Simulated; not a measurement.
# O8P2Cl2Sn5TiCo2, PBE: a self-consistent calculation at fixed positions

Program: an electronic-structure code (development build), plane waves with its own PAW datasets. The cell is a stack of two films. It was generated, and needn't be a real material.

## Input

Lengths are in Å, energies in eV and positions fractional. Keys for the starting density, mixing and convergence are left out.

```yaml
crystal:
  lattice:
    - [4.657884, 0.016542, 0.006689]
    - [2.343693, 4.146122, 0.012849]
    - [0.028242, 0.045003, 19.709721]
  atoms:
    - { symbol: O, position: [0.790878, 0.540382, 0.227829] }
    - { symbol: O, position: [0.370208, 0.342568, 0.48852] }
    - { symbol: O, position: [0.761981, 0.545458, 0.084434] }
    - { symbol: O, position: [0.381498, 0.340859, 0.626272] }
    - { symbol: O, position: [0.43265, 0.017351, 0.153347] }
    - { symbol: O, position: [0.516014, 0.856403, 0.554869] }
    - { symbol: P, position: [0.526478, 0.653686, 0.156192] }
    - { symbol: P, position: [0.261863, 0.202191, 0.559145] }
    - { symbol: Cl, position: [0.992317, 0.907311, 0.357226] }
    - { symbol: Cl, position: [0.999673, 0.919725, 0.75726] }
    - { symbol: O, position: [0.252207, 0.59583, 0.158244] }
    - { symbol: O, position: [0.926596, 0.282549, 0.558354] }
    - { symbol: Sn, position: [0.282995, 0.328379, 0.265699] }
    - { symbol: Sn, position: [0.666942, 0.553966, 0.449567] }
    - { symbol: Sn, position: [0.306962, 0.296775, 0.044795] }
    - { symbol: Sn, position: [0.678589, 0.578646, 0.664955] }
    - { symbol: Sn, position: [0.46858, 0.424832, 0.830359] }
    - { symbol: Ti, position: [0.126748, 0.096515, 0.911053] }
    - { symbol: Co, position: [0.80109, 0.750901, 0.868043] }
    - { symbol: Co, position: [0.460501, 0.411556, 0.946699] }
kpoints:
  mp_grid: { grid: [5, 4, 1], shift: [0.5, 0.0, 0.5] }
magnetization:
  spin_polarized: false
scf:
  occupations: { method: fermi_dirac }
  lower_state_search: "off"
hamiltonian:
  pseudopotentials: { kind: paw }
  xc: pbe
basis:
  ecutwfc: 420
```

## Result

- Free energy: -51080.6448 eV per cell, -2554.0322 eV per atom (its zero depends on the PAW datasets)
- Energy extrapolated to zero smearing: -51080.5224 eV per cell
- Valence electrons: 188
- k-points at the start of the run: 11
- Spin: not polarised

Electrons near each atom are the smooth valence density's integral over a sphere (radii in Å: O 0.95, P 1.39, Cl 1.28, Sn 1.40, Ti 1.40, Co 1.39). The spheres may overlap, only waves up to 11 Å⁻¹ are summed, and the values aren't ionic charges.

| Atom | Electrons |
|---|---|
| O 1 | 5.68 |
| O 2 | 5.71 |
| O 3 | 5.67 |
| O 4 | 5.70 |
| O 5 | 5.82 |
| O 6 | 5.94 |
| P 7 | 8.59 |
| P 8 | 9.40 |
| Cl 9 | 6.16 |
| Cl 10 | 6.20 |
| O 11 | 5.96 |
| O 12 | 6.01 |
| Sn 13 | 11.96 |
| Sn 14 | 11.90 |
| Sn 15 | 12.13 |
| Sn 16 | 11.89 |
| Sn 17 | 12.34 |
| Ti 18 | 10.54 |
| Co 19 | 16.31 |
| Co 20 | 16.85 |

Long-wave Fourier components of the smooth valence density, as its integral over the cell times exp(-iG·r), in electrons:

| h k l | d, Å | Re | Im |
|---|---|---|---|
| 0 0 1 | 19.709 | 21.3 | 14.7 |
| 0 0 2 | 9.855 | 12.9 | 9.47 |
| 0 0 3 | 6.570 | -22.0 | 29.9 |
| 0 0 4 | 4.927 | -16.1 | 7.84 |
| 0 1 0 | 4.138 | -44.8 | -13.1 |
| 1 1 0 | 4.071 | -12.6 | 2.48 |
| 0 1 1 | 4.053 | -10.2 | -3.89 |
| 1 0 0 | 4.047 | -31.9 | -2.97 |
| 0 1 -1 | 4.046 | 1.98 | -5.89 |
| 1 1 1 | 3.991 | -2.42 | 34.0 |
| 1 1 -1 | 3.983 | -0.64 | 8.82 |
| 1 0 1 | 3.964 | -21.9 | -16.6 |
| 1 0 -1 | 3.964 | 11.2 | -10.7 |
| 0 0 5 | 3.942 | -14.1 | -17.3 |

This state isn't known to be the ground state.
